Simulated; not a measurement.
# Gd3Au3In3, PBE: a self-consistent calculation at fixed positions

Program: an electronic-structure code (development build), plane waves with its own PAW datasets. The cell is strained, with displaced atoms. It was generated, and needn't be a real material.

## Input

Lengths are in Å, energies in eV and positions fractional. Keys for the starting density, mixing and convergence are left out.

```yaml
crystal:
  lattice:
    - [3.791713, 6.530463, -0.025782]
    - [-3.800836, 6.53573, -0.044553]
    - [0.0097, -0.020984, 3.896361]
  atoms:
    - { symbol: Gd, position: [0.594129, 0.404188, 0.986741] }
    - { symbol: Gd, position: [0.407493, 0.996121, 0.998929] }
    - { symbol: Gd, position: [0.99732, 0.603224, 0.99614] }
    - { symbol: Au, position: [0.001578, 0.99946, 0.998201] }
    - { symbol: In, position: [0.269951, 0.736909, 0.496692] }
    - { symbol: In, position: [0.738222, 0.996175, 0.492911] }
    - { symbol: In, position: [0.997992, 0.260531, 0.511888] }
    - { symbol: Au, position: [0.338135, 0.334636, 0.509666] }
    - { symbol: Au, position: [0.670767, 0.662774, 0.497846] }
kpoints:
  mp_grid: { grid: [3, 3, 5], shift: [0.5, 0.0, 0.0] }
magnetization:
  spin_polarized: false
scf:
  occupations: { method: fermi_dirac }
  lower_state_search: "off"
hamiltonian:
  pseudopotentials: { kind: paw }
  xc: pbe
basis:
  ecutwfc: 420
```

## Result

- Free energy: -84223.1681 eV per cell, -9358.1298 eV per atom (its zero depends on the PAW datasets)
- Energy extrapolated to zero smearing: -84221.8950 eV per cell
- Valence electrons: 150
- k-points at the start of the run: 23
- Spin: not polarised

Electrons near each atom are the smooth valence density's integral over a sphere (radii in Å: Gd 1.40, Au 1.40, In 1.40). The spheres may overlap, only waves up to 11 Å⁻¹ are summed, and the values aren't ionic charges.

| Atom | Electrons |
|---|---|
| Gd 1 | 15.94 |
| Gd 2 | 15.93 |
| Gd 3 | 15.93 |
| Au 4 | 18.06 |
| In 5 | 11.65 |
| In 6 | 11.65 |
| In 7 | 11.63 |
| Au 8 | 18.01 |
| Au 9 | 18.04 |

Long-wave Fourier components of the smooth valence density, as its integral over the cell times exp(-iG·r), in electrons:

| h k l | d, Å | Re | Im |
|---|---|---|---|
| 0 1 0 | 6.568 | -0.56 | 1.15 |
| 1 0 0 | 6.561 | -1.42 | 0.91 |
| 1 1 0 | 6.533 | 0.31 | 0.19 |
| 0 0 1 | 3.896 | -3.55 | 2.38 |
| 1 -1 0 | 3.796 | 15.8 | -7.26 |
| 1 2 0 | 3.780 | 14.5 | -7.82 |
| 2 1 0 | 3.776 | 14.8 | 4.61 |
| 0 1 -1 | 3.365 | 9.87 | 2.17 |
| 1 1 -1 | 3.362 | 10.9 | 0.05 |
| 1 0 -1 | 3.352 | 10.9 | -0.28 |
| 1 0 1 | 3.348 | 12.0 | -0.47 |
| 0 1 1 | 3.337 | 13.8 | -0.83 |
| 1 1 1 | 3.330 | 10.9 | 0.78 |
| 0 2 0 | 3.284 | 11.1 | 0.25 |

This state isn't known to be the ground state.
